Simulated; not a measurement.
# Sb2H2Te, PBE: a self-consistent calculation at fixed positions

Program: an electronic-structure code (development build), plane waves with its own PAW datasets. The cell is a known structure type with other elements put in, then strained and with its atoms displaced. It was generated, and needn't be a real material.

## Input

Lengths are in Å, energies in eV and positions fractional. Keys for the starting density, mixing and convergence are left out.

```yaml
crystal:
  lattice:
    - [2.376384, 4.107716, -0.001808]
    - [-2.38575, 4.113124, -0.004883]
    - [0.003289, -0.004132, 5.099947]
  atoms:
    - { symbol: Sb, position: [0.325297, 0.335734, 0.475884] }
    - { symbol: Sb, position: [0.645875, 0.66829, 0.538669] }
    - { symbol: H, position: [0.315918, 0.33429, 0.110428] }
    - { symbol: H, position: [0.653006, 0.682027, 0.889888] }
    - { symbol: Te, position: [0.016662, 0.014784, 0.007624] }
kpoints:
  mp_grid: { grid: [5, 5, 4], shift: [0.0, 0.0, 0.5] }
magnetization:
  spin_polarized: false
scf:
  occupations: { method: fermi_dirac }
  lower_state_search: "off"
hamiltonian:
  pseudopotentials: { kind: paw }
  xc: pbe
basis:
  ecutwfc: 420
```

## Result

- Free energy: -19977.9071 eV per cell, -3995.5814 eV per atom (its zero depends on the PAW datasets)
- Energy extrapolated to zero smearing: -19977.8755 eV per cell
- Valence electrons: 48
- k-points at the start of the run: 50
- Spin: not polarised

Electrons near each atom are the smooth valence density's integral over a sphere (radii in Å: Sb 1.40, H 0.66, Te 1.40). The spheres may overlap, only waves up to 11 Å⁻¹ are summed, and the values aren't ionic charges.

| Atom | Electrons |
|---|---|
| Sb 1 | 13.18 |
| Sb 2 | 13.21 |
| H 3 | 0.58 |
| H 4 | 0.61 |
| Te 5 | 13.99 |

Long-wave Fourier components of the smooth valence density, as its integral over the cell times exp(-iG·r), in electrons:

| h k l | d, Å | Re | Im |
|---|---|---|---|
| 0 0 1 | 5.100 | -9.30 | 0.45 |
| 0 1 0 | 4.125 | 0.01 | -0.91 |
| 1 0 0 | 4.117 | -0.69 | -2.35 |
| 1 1 0 | 4.110 | 0.58 | -3.13 |
| 0 1 -1 | 3.210 | 22.6 | -0.06 |
| 0 1 1 | 3.204 | 14.5 | -1.67 |
| 1 0 1 | 3.204 | 15.2 | -1.32 |
| 1 1 -1 | 3.203 | 13.6 | -0.88 |
| 1 0 -1 | 3.203 | 22.9 | 1.20 |
| 1 1 1 | 3.198 | 21.5 | -2.04 |
| 0 0 2 | 2.550 | 22.2 | -2.04 |
| 1 -1 0 | 2.381 | 22.6 | 1.53 |
| 1 2 0 | 2.377 | 22.3 | -1.20 |
| 2 1 0 | 2.373 | 22.0 | 0.32 |

This state isn't known to be the ground state.
